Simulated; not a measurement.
# SrN2C, PBE: a self-consistent calculation at fixed positions

Program: an electronic-structure code (development build), plane waves with its own PAW datasets. The cell is strained, with displaced atoms. It was generated, and needn't be a real material.

## Input

Lengths are in Å, energies in eV and positions fractional. Keys for the starting density, mixing and convergence are left out.

```yaml
crystal:
  lattice:
    - [2.040792, 3.565091, -0.007161]
    - [-1.960089, 3.518498, 0.004721]
    - [-2.00197, 1.155522, 5.108648]
  atoms:
    - { symbol: Sr, position: [0.504556, 0.003167, 0.506561] }
    - { symbol: "N", position: [0.095006, 0.815565, 0.257426] }
    - { symbol: "N", position: [0.887477, 0.19247, 0.741849] }
    - { symbol: C, position: [0.996088, 0.007927, 0.985353] }
kpoints:
  mp_grid: { grid: [5, 6, 4], shift: [0.5, 0.0, 0.0] }
magnetization:
  spin_polarized: false
scf:
  occupations: { method: fermi_dirac }
  lower_state_search: "off"
hamiltonian:
  pseudopotentials: { kind: paw }
  xc: pbe
basis:
  ecutwfc: 420
```

## Result

- Free energy: -4565.8999 eV per cell, -1141.4750 eV per atom (its zero depends on the PAW datasets)
- Energy extrapolated to zero smearing: -4565.8999 eV per cell
- Valence electrons: 24
- k-points at the start of the run: 62
- Spin: not polarised

Electrons near each atom are the smooth valence density's integral over a sphere (radii in Å: Sr 1.40, N 1.02, C 1.06). The spheres may overlap, only waves up to 11 Å⁻¹ are summed, and the values aren't ionic charges.

| Atom | Electrons |
|---|---|
| Sr 1 | 8.05 |
| N 2 | 5.00 |
| N 3 | 5.28 |
| C 4 | 4.71 |

Long-wave Fourier components of the smooth valence density, as the integral over the cell of the density times exp(-iG·r), in electrons:

| h k l | d, Å | Re | Im |
|---|---|---|---|
| 0 0 1 | 5.103 | -4.60 | 0.50 |
| 1 1 0 | 3.450 | 3.69 | 0.38 |
| 1 0 0 | 3.424 | 3.15 | 0.57 |
| 0 1 1 | 3.368 | 4.00 | 0.29 |
| 1 1 1 | 3.213 | 10.7 | -0.17 |
| 1 0 -1 | 3.203 | 11.4 | 0.12 |
| 0 1 0 | 3.139 | 9.82 | -0.30 |
| 1 1 -1 | 2.600 | 2.28 | -0.35 |
| 1 0 1 | 2.583 | 1.67 | -0.26 |
| 0 1 2 | 2.568 | 2.72 | -0.07 |
| 0 0 2 | 2.551 | -0.51 | -0.02 |
| 1 0 -2 | 2.316 | -6.26 | -0.70 |
| 1 1 2 | 2.315 | -6.54 | 0.55 |
| 0 1 -1 | 2.284 | -6.60 | -0.21 |

This state isn't known to be the ground state.
